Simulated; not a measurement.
# Sn3O4F3PAs, r2SCAN: a self-consistent calculation at fixed positions

Program: an electronic-structure code (development build), plane waves with its own PAW datasets. The cell is a crystal's, with a point defect. It was generated, and needn't be a real material.

## Input

Lengths are in Å, energies in eV and positions fractional. Keys for the starting density, mixing and convergence are left out.

```yaml
crystal:
  lattice:
    - [6.215836, 3.554008, 1.647446]
    - [-6.211653, 3.551984, 1.636002]
    - [0.000339, -7.093347, 1.613985]
  atoms:
    - { symbol: Sn, position: [0.635933, 0.628499, 0.268406] }
    - { symbol: Sn, position: [0.270237, 0.633746, 0.622455] }
    - { symbol: Sn, position: [0.627025, 0.271699, 0.635978] }
    - { symbol: O, position: [0.178989, 0.175075, 0.977843] }
    - { symbol: O, position: [0.974501, 0.179491, 0.182375] }
    - { symbol: O, position: [0.182367, 0.979088, 0.184062] }
    - { symbol: F, position: [0.371402, 0.491638, 0.825675] }
    - { symbol: F, position: [0.820308, 0.361275, 0.486341] }
    - { symbol: F, position: [0.487988, 0.813826, 0.358422] }
    - { symbol: O, position: [0.656753, 0.661032, 0.65318] }
    - { symbol: P, position: [0.998415, 0.998219, 0.997987] }
    - { symbol: As, position: [0.982585, 0.19111, 0.566632] }
kpoints:
  mp_grid: { grid: [4, 4, 4], shift: [0.5, 0.5, 0.0] }
magnetization:
  spin_polarized: false
scf:
  occupations: { method: fermi_dirac }
  lower_state_search: "off"
hamiltonian:
  pseudopotentials: { kind: paw }
  xc: r2scan
basis:
  ecutwfc: 500
```

## Result

- Free energy: -28440.6548 eV per cell, -2370.0546 eV per atom (its zero depends on the PAW datasets)
- Energy extrapolated to zero smearing: -28440.5860 eV per cell
- Valence electrons: 107
- k-points at the start of the run: 32
- Spin: not polarised

Electrons near each atom are the smooth valence density's integral over a sphere (radii in Å: Sn 1.40, O 0.95, F 0.96, P 1.39, As 1.40). The spheres may overlap, only waves up to 11 Å⁻¹ are summed, and the values aren't ionic charges.

| Atom | Electrons |
|---|---|
| Sn 1 | 12.08 |
| Sn 2 | 12.00 |
| Sn 3 | 11.94 |
| O 4 | 5.92 |
| O 5 | 5.86 |
| O 6 | 5.87 |
| F 7 | 6.85 |
| F 8 | 6.74 |
| F 9 | 6.71 |
| O 10 | 5.73 |
| P 11 | 8.89 |
| As 12 | 14.56 |

Long-wave Fourier components of the smooth valence density, as its integral over the cell times exp(-iG·r), in electrons:

| h k l | d, Å | Re | Im |
|---|---|---|---|
| 1 -1 0 | 6.214 | 13.8 | 20.7 |
| 1 0 -1 | 6.164 | -1.60 | -14.1 |
| 0 1 -1 | 6.162 | 0.35 | 16.7 |
| 1 0 0 | 4.463 | -1.37 | 2.85 |
| 0 1 0 | 4.457 | -8.84 | -10.1 |
| 0 0 1 | 4.441 | -24.5 | 5.11 |
| 1 -1 1 | 3.615 | 15.0 | -18.4 |
| 1 1 -1 | 3.613 | 12.9 | -2.50 |
| 1 -1 -1 | 3.610 | 22.9 | -2.00 |
| 2 -1 -1 | 3.578 | -6.76 | -31.8 |
| 1 -2 1 | 3.577 | -4.78 | 11.7 |
| 1 1 -2 | 3.549 | 1.23 | 18.4 |
| 2 -1 0 | 3.133 | 11.5 | 8.02 |
| 1 -2 0 | 3.127 | 3.99 | -7.79 |

This state isn't known to be the ground state.
